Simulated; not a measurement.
# Cd4, r2SCAN: a self-consistent calculation at fixed positions

Program: an electronic-structure code (development build), plane waves with its own PAW datasets. The cell is disordered. It was generated, and needn't be a real material.

## Input

Lengths are in Å, energies in eV and positions fractional. Keys for the starting density, mixing and convergence are left out.

```yaml
crystal:
  lattice:
    - [4.466111, 0.422578, -0.606189]
    - [-1.010282, 5.067189, 0.783431]
    - [0.739187, -0.077366, 3.964414]
  atoms:
    - { symbol: Cd, position: [0.979651, 0.857453, 0.254095] }
    - { symbol: Cd, position: [0.129589, 0.370606, 0.574247] }
    - { symbol: Cd, position: [0.476269, 0.939432, 0.691732] }
    - { symbol: Cd, position: [0.624387, 0.40341, 0.036578] }
kpoints:
  mp_grid: { grid: [4, 4, 5], shift: [0.0, 0.0, 0.5] }
magnetization:
  spin_polarized: false
scf:
  occupations: { method: cold, width: 0.1069 }
  lower_state_search: "off"
hamiltonian:
  pseudopotentials: { kind: paw }
  xc: r2scan
basis:
  ecutwfc: 500
```

## Result

- Free energy: -33072.2514 eV per cell, -8268.0629 eV per atom (its zero depends on the PAW datasets)
- Energy extrapolated to zero smearing: -33072.2513 eV per cell
- Valence electrons: 80
- k-points at the start of the run: 42
- Spin: not polarised

Electrons near each atom are the smooth valence density's integral over a sphere (radii in Å: Cd 1.40). The spheres may overlap, only waves up to 11 Å⁻¹ are summed, and the values aren't ionic charges.

| Atom | Electrons |
|---|---|
| Cd 1 | 18.73 |
| Cd 2 | 18.74 |
| Cd 3 | 18.74 |
| Cd 4 | 18.73 |

Long-wave Fourier components of the smooth valence density, as its integral over the cell times exp(-iG·r), in electrons:

| h k l | d, Å | Re | Im |
|---|---|---|---|
| 0 1 0 | 5.162 | 0.76 | -2.47 |
| 1 0 0 | 4.486 | -0.34 | -0.72 |
| 0 0 1 | 4.009 | -4.79 | 2.47 |
| 1 -1 0 | 3.618 | -0.24 | -6.77 |
| 0 1 1 | 3.331 | 1.38 | 0.86 |
| 1 1 0 | 3.194 | -5.03 | 2.47 |
| 1 0 1 | 3.081 | -3.03 | -0.80 |
| 0 1 -1 | 3.023 | -15.8 | -2.44 |
| 1 0 -1 | 2.905 | -22.8 | 37.2 |
| 1 -1 -1 | 2.716 | 25.5 | -3.37 |
| 1 -1 1 | 2.657 | -13.8 | -43.7 |
| 1 1 1 | 2.635 | 41.9 | -24.5 |
| 0 2 0 | 2.581 | 9.58 | 43.2 |
| 1 1 -1 | 2.380 | 9.61 | 22.1 |

This state isn't known to be the ground state.
